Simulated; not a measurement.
# Cr4Te4, PBE with spin-orbit coupling: a self-consistent calculation at fixed positions

Program: an electronic-structure code (development build), plane waves with its own PAW datasets. The cell is a known structure type with other elements put in, at an estimated volume. It was generated, and needn't be a real material.

## Input

Lengths are in Å, energies in eV and positions fractional. Keys for the starting density, mixing and convergence are left out.

```yaml
crystal:
  lattice:
    - [2.18798692, 3.78970952, 0.0]
    - [-2.18798791, 3.78970952, 7.12782671]
    - [4.37597483, 0.0, 7.12782671]
  atoms:
    - { symbol: Cr, position: [0.0, 0.6667, 0.3333], spin: 3, spin_axis: [0.5232, 0.0, 0.85221] }
    - { symbol: Cr, position: [0.5, 0.1667, 0.8333], spin: 3, spin_axis: [0.5232, 0.0, 0.85221] }
    - { symbol: Cr, position: [0.24995, 0.08335, 0.41665], spin: 3, spin_axis: [0.5232, 0.0, 0.85221] }
    - { symbol: Cr, position: [0.74995, 0.58335, 0.91665], spin: 3, spin_axis: [0.5232, 0.0, 0.85221] }
    - { symbol: Te, position: [0.315, 0.3517, 0.0183] }
    - { symbol: Te, position: [0.815, 0.8517, 0.5183] }
    - { symbol: Te, position: [0.06495, 0.26835, 0.60165] }
    - { symbol: Te, position: [0.56495, 0.76835, 0.10165] }
kpoints:
  mp_grid: { grid: [4, 3, 3], shift: [0.0, 0.5, 0.5] }
magnetization:
  noncollinear: true
  spin_orbit: true
scf:
  occupations: { method: gaussian, width: 0.068 }
hamiltonian:
  pseudopotentials: { kind: paw_fr }
  xc: pbe
basis:
  ecutwfc: 420
```

## Result

- Free energy: -41440.8153 eV per cell, -5180.1019 eV per atom (its zero depends on the PAW datasets)
- Energy extrapolated to zero smearing: -41440.8077 eV per cell
- Valence electrons: 120
- k-points at the start of the run: 36
- Spin: spinor wavefunctions
- Total spin moment of the cell: about (14.0, -7.6, 1.5) μB

Electrons near each atom are the smooth valence density's integral over a sphere (radii in Å: Cr 1.40, Te 1.40). The spheres may overlap, only waves up to 11 Å⁻¹ are summed, and the values aren't ionic charges. The spin moments are the program's own, under a smooth weight round each atom that overlaps its neighbours', so an atom can show some of a neighbour's spin and they needn't add up to the total.

| Atom | Electrons | Spin moment (x, y, z), μB |
|---|---|---|
| Cr 1 | 13.07 | 2.94, -1.60, 0.30 |
| Cr 2 | 13.07 | 2.94, -1.60, 0.30 |
| Cr 3 | 13.07 | 2.94, -1.58, 0.34 |
| Cr 4 | 13.07 | 2.94, -1.58, 0.34 |
| Te 5 | 14.26 | -0.05, 0.03, -0.01 |
| Te 6 | 14.26 | -0.05, 0.03, -0.01 |
| Te 7 | 14.26 | -0.05, 0.03, -0.01 |
| Te 8 | 14.26 | -0.05, 0.03, -0.01 |

Long-wave Fourier components of the smooth valence density, as its integral over the cell times exp(-iG·r), in electrons:

| h k l | d, Å | Re | Im |
|---|---|---|---|
| 1 1 0 | 3.790 | -43.7 | 0.00 |
| 0 1 -1 | 3.790 | -43.7 | 0.01 |
| 1 0 1 | 3.790 | -43.7 | -0.01 |
| 0 2 2 | 3.564 | 38.6 | 43.0 |
| 1 2 1 | 3.346 | 26.0 | 10.3 |
| 1 0 -1 | 3.346 | -26.0 | 10.3 |
| 0 0 2 | 3.346 | 26.0 | 10.3 |
| 0 2 0 | 3.346 | -26.0 | -10.2 |
| 1 1 2 | 3.346 | -26.0 | -10.3 |
| 1 -1 0 | 3.346 | 26.0 | -10.2 |
| 1 3 2 | 2.596 | -16.0 | -16.3 |
| 1 -1 -2 | 2.596 | -16.0 | 16.3 |
| 0 3 1 | 2.596 | -16.0 | -16.3 |
| 0 1 3 | 2.596 | -16.0 | -16.3 |

This state isn't known to be the ground state.
